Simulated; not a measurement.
# O3LaV, a composed functional: a self-consistent calculation at fixed positions

Program: an electronic-structure code (development build), plane waves with its own PAW datasets. The cell is strained, with displaced atoms. It was generated, and needn't be a real material.

## Input

Lengths are in Å, energies in eV and positions fractional. Keys for the starting density, mixing and convergence are left out.

```yaml
crystal:
  lattice:
    - [3.895884, -0.025285, -0.025279]
    - [-0.025285, 3.971984, 0.029005]
    - [-0.025279, 0.029005, 3.944566]
  atoms:
    - { symbol: O, position: [0.512968, 0.504179, 0.999307], spin: 0.0 }
    - { symbol: O, position: [0.008037, 0.492741, 0.493812], spin: 0.0 }
    - { symbol: O, position: [0.495003, 0.994735, 0.49975], spin: 0.0 }
    - { symbol: La, position: [0.002849, 0.991113, 0.001614], spin: 0.0 }
    - { symbol: V, position: [0.498044, 0.507368, 0.49814], spin: 2.0 }
kpoints:
  mp_grid: { grid: [3, 3, 3], shift: [0, 0, 0] }
magnetization:
  spin_polarized: true
scf:
  occupations: { method: gaussian, width: 0.0202 }
hamiltonian:
  pseudopotentials: { kind: paw }
  xc: { preset: r2scan0, exx: 0.214 }
basis:
  ecutwfc: 500
```

## Result

The hybrid ran on the mesh above. Its free energy and density were then corrected to a 5×5×5 mesh, by adding the change that an r2SCAN run showed between the two meshes.

- Free energy: -10893.6592 eV per cell, -2178.7318 eV per atom (its zero depends on the PAW datasets)
- Valence electrons: 42
- k-points at the start of the run: 14
- Spin: collinear
- Total spin moment of the cell: about 2.0 μB

Electrons near each atom are the smooth valence density's integral over a sphere (radii in Å: O 0.95, La 1.40, V 1.40). The spheres may overlap, only waves up to 11 Å⁻¹ are summed, and the values aren't ionic charges. The spin moments are the program's own, from other spheres that don't overlap.

| Atom | Electrons | Spin moment, μB |
|---|---|---|
| O 1 | 5.80 | 0.03 |
| O 2 | 5.81 | 0.02 |
| O 3 | 5.79 | 0.03 |
| La 4 | 7.98 | 0.01 |
| V 5 | 13.19 | 1.46 |

Long-wave Fourier components of the smooth valence density, as the integral over the cell of the density times exp(-iG·r), in electrons:

| h k l | d, Å | Re | Im |
|---|---|---|---|
| 0 1 0 | 3.971 | -9.19 | 0.85 |
| 0 0 1 | 3.944 | -9.13 | -0.36 |
| 1 0 0 | 3.895 | -9.17 | -0.22 |
| 0 1 1 | 2.819 | 7.04 | 0.20 |
| 1 -1 0 | 2.799 | 6.99 | 0.40 |
| 1 0 -1 | 2.789 | 6.99 | 0.88 |
| 0 1 -1 | 2.778 | 6.84 | -0.20 |
| 1 1 0 | 2.763 | 6.82 | -0.86 |
| 1 0 1 | 2.754 | 6.79 | 0.62 |
| 1 -1 -1 | 2.304 | 6.51 | -1.19 |
| 1 1 1 | 2.264 | 6.34 | 0.20 |
| 1 1 -1 | 2.262 | 6.34 | 0.07 |
| 1 -1 1 | 2.262 | 6.37 | -1.03 |
| 0 2 0 | 1.986 | 16.1 | -0.06 |

This state isn't known to be the ground state. The atoms' spin moments are those before the correction to the finer mesh. A hybrid can settle in a wrong state on a partly filled d or f shell, so these values are doubtful.
